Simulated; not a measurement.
# O8H8, a composed functional: a self-consistent calculation at fixed positions

Program: an electronic-structure code (development build), plane waves with its own PAW datasets. The cell matches entry 1008189 of the Crystallography Open Database, at 0.989 times its volume per atom.

## Input

Lengths are in Å, energies in eV and positions fractional. Keys for the starting density, mixing and convergence are left out.

```yaml
crystal:
  lattice:
    - [4.045318, 0.0, 0.0]
    - [0.0, 4.045318, 0.0]
    - [0.0, 0.0, 7.971071]
  atoms:
    - { symbol: O, position: [0.0731, 0.167, 0.2213] }
    - { symbol: O, position: [0.333, 0.5731, 0.4713] }
    - { symbol: O, position: [0.9269, 0.833, 0.7213] }
    - { symbol: O, position: [0.667, 0.4269, 0.9713] }
    - { symbol: O, position: [0.5731, 0.333, 0.5287] }
    - { symbol: O, position: [0.833, 0.9269, 0.2787] }
    - { symbol: O, position: [0.4269, 0.667, 0.0287] }
    - { symbol: O, position: [0.167, 0.0731, 0.7787] }
    - { symbol: H, position: [0.9527, 0.2838, 0.1317] }
    - { symbol: H, position: [0.2162, 0.4527, 0.3817] }
    - { symbol: H, position: [0.0473, 0.7162, 0.6317] }
    - { symbol: H, position: [0.7838, 0.5473, 0.8817] }
    - { symbol: H, position: [0.4527, 0.2162, 0.6183] }
    - { symbol: H, position: [0.7162, 0.0473, 0.3683] }
    - { symbol: H, position: [0.5473, 0.7838, 0.1183] }
    - { symbol: H, position: [0.2838, 0.9527, 0.8683] }
kpoints:
  mp_grid: { grid: [5, 5, 3], shift: [0.5, 0.5, 0.5] }
magnetization:
  spin_polarized: false
scf:
  occupations: { method: fermi_dirac }
  lower_state_search: "off"
hamiltonian:
  pseudopotentials: { kind: paw }
  xc:
    exchange: { pbe: { weight: 1.0, kappa: 0.936, mu: 0.2183 } }
    correlation: pbe
basis:
  ecutwfc: 420
```

## Result

- Free energy: -4658.2703 eV per cell, -291.1419 eV per atom (its zero depends on the PAW datasets)
- Energy extrapolated to zero smearing: -4658.2703 eV per cell
- Valence electrons: 56
- k-points at the start of the run: 12
- Spin: not polarised

Electrons near each atom are the smooth valence density's integral over a sphere (radii in Å: O 0.95, H 0.66). The spheres may overlap, only waves up to 11 Å⁻¹ are summed, and the values aren't ionic charges.

| Atom | Electrons |
|---|---|
| O 1 | 5.85 |
| O 2 | 5.85 |
| O 3 | 5.85 |
| O 4 | 5.85 |
| O 5 | 5.85 |
| O 6 | 5.85 |
| O 7 | 5.85 |
| O 8 | 5.85 |
| H 9 | 1.01 |
| H 10 | 1.01 |
| H 11 | 1.01 |
| H 12 | 1.01 |
| H 13 | 1.01 |
| H 14 | 1.01 |
| H 15 | 1.01 |
| H 16 | 1.01 |

Long-wave Fourier components of the smooth valence density, as its integral over the cell times exp(-iG·r), in electrons:

| h k l | d, Å | Re | Im |
|---|---|---|---|
| 0 1 1 | 3.607 | -2.23 | 2.23 |
| 0 1 -1 | 3.607 | 2.23 | 2.23 |
| 1 0 1 | 3.607 | 2.23 | 2.23 |
| 1 0 -1 | 3.607 | -2.23 | 2.23 |
| 1 1 0 | 2.861 | 13.8 | 0.00 |
| 1 -1 0 | 2.861 | 13.8 | 0.00 |
| 0 1 2 | 2.839 | -21.8 | 0.00 |
| 0 1 -2 | 2.839 | -21.8 | 0.00 |
| 1 0 2 | 2.839 | -21.8 | 0.00 |
| 1 0 -2 | 2.839 | -21.8 | 0.00 |
| 1 1 1 | 2.692 | 0.00 | -14.2 |
| 1 1 -1 | 2.692 | 0.00 | -14.2 |
| 1 -1 1 | 2.692 | 14.2 | 0.00 |
| 1 -1 -1 | 2.692 | -14.2 | 0.00 |

This state isn't known to be the ground state.
